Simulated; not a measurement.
# Rb2InNaF6, PBE: a self-consistent calculation at fixed positions

Program: an electronic-structure code (development build), plane waves with its own PAW datasets. The cell is a known structure type with other elements put in, at an estimated volume. It was generated, and needn't be a real material.

## Input

Lengths are in Å, energies in eV and positions fractional. Keys for the starting density, mixing and convergence are left out.

```yaml
crystal:
  lattice:
    - [0.0, 4.46716, 4.46716]
    - [4.46716, 0.0, 4.46716]
    - [4.46716, 4.46716, 0.0]
  atoms:
    - { symbol: Rb, position: [0.25, 0.25, 0.25] }
    - { symbol: Rb, position: [0.75, 0.75, 0.75] }
    - { symbol: In, position: [0.0, 0.0, 0.0] }
    - { symbol: Na, position: [0.5, 0.5, 0.5] }
    - { symbol: F, position: [0.771, 0.229, 0.229] }
    - { symbol: F, position: [0.229, 0.771, 0.229] }
    - { symbol: F, position: [0.229, 0.771, 0.771] }
    - { symbol: F, position: [0.771, 0.229, 0.771] }
    - { symbol: F, position: [0.229, 0.229, 0.771] }
    - { symbol: F, position: [0.771, 0.771, 0.229] }
kpoints:
  mp_grid: { grid: [4, 4, 4], shift: [0.0, 0.0, 0.0] }
magnetization:
  spin_polarized: false
scf:
  occupations: { method: fermi_dirac }
  lower_state_search: "off"
hamiltonian:
  pseudopotentials: { kind: paw }
  xc: pbe
basis:
  ecutwfc: 420
```

## Result

- Free energy: -18479.6395 eV per cell, -1847.9640 eV per atom (its zero depends on the PAW datasets)
- Energy extrapolated to zero smearing: -18479.6395 eV per cell
- Valence electrons: 82
- k-points at the start of the run: 8
- Spin: not polarised

Electrons near each atom are the smooth valence density's integral over a sphere (radii in Å: Rb 1.40, In 1.40, Na 1.40, F 0.96). The spheres may overlap, only waves up to 11 Å⁻¹ are summed, and the values aren't ionic charges.

| Atom | Electrons |
|---|---|
| Rb 1 | 7.45 |
| Rb 2 | 7.45 |
| In 3 | 11.91 |
| Na 4 | 8.25 |
| F 5 | 6.71 |
| F 6 | 6.71 |
| F 7 | 6.71 |
| F 8 | 6.71 |
| F 9 | 6.71 |
| F 10 | 6.71 |

Long-wave Fourier components of the smooth valence density, as its integral over the cell times exp(-iG·r), in electrons:

| h k l | d, Å | Re | Im |
|---|---|---|---|
| 0 0 1 | 5.158 | 7.63 | 0.00 |
| 0 1 0 | 5.158 | 7.63 | 0.00 |
| 1 0 0 | 5.158 | 7.63 | 0.00 |
| 1 1 1 | 5.158 | 7.63 | 0.00 |
| 0 1 1 | 4.467 | 18.3 | 0.00 |
| 1 0 1 | 4.467 | 18.3 | 0.00 |
| 1 1 0 | 4.467 | 18.3 | 0.00 |
| 0 1 -1 | 3.159 | 12.9 | 0.00 |
| 1 0 -1 | 3.159 | 12.9 | 0.00 |
| 1 1 2 | 3.159 | 12.9 | 0.00 |
| 1 -1 0 | 3.159 | 12.9 | 0.00 |
| 1 2 1 | 3.159 | 12.9 | 0.00 |
| 2 1 1 | 3.159 | 12.9 | 0.00 |
| 0 1 2 | 2.694 | -0.79 | 0.00 |

This state isn't known to be the ground state.
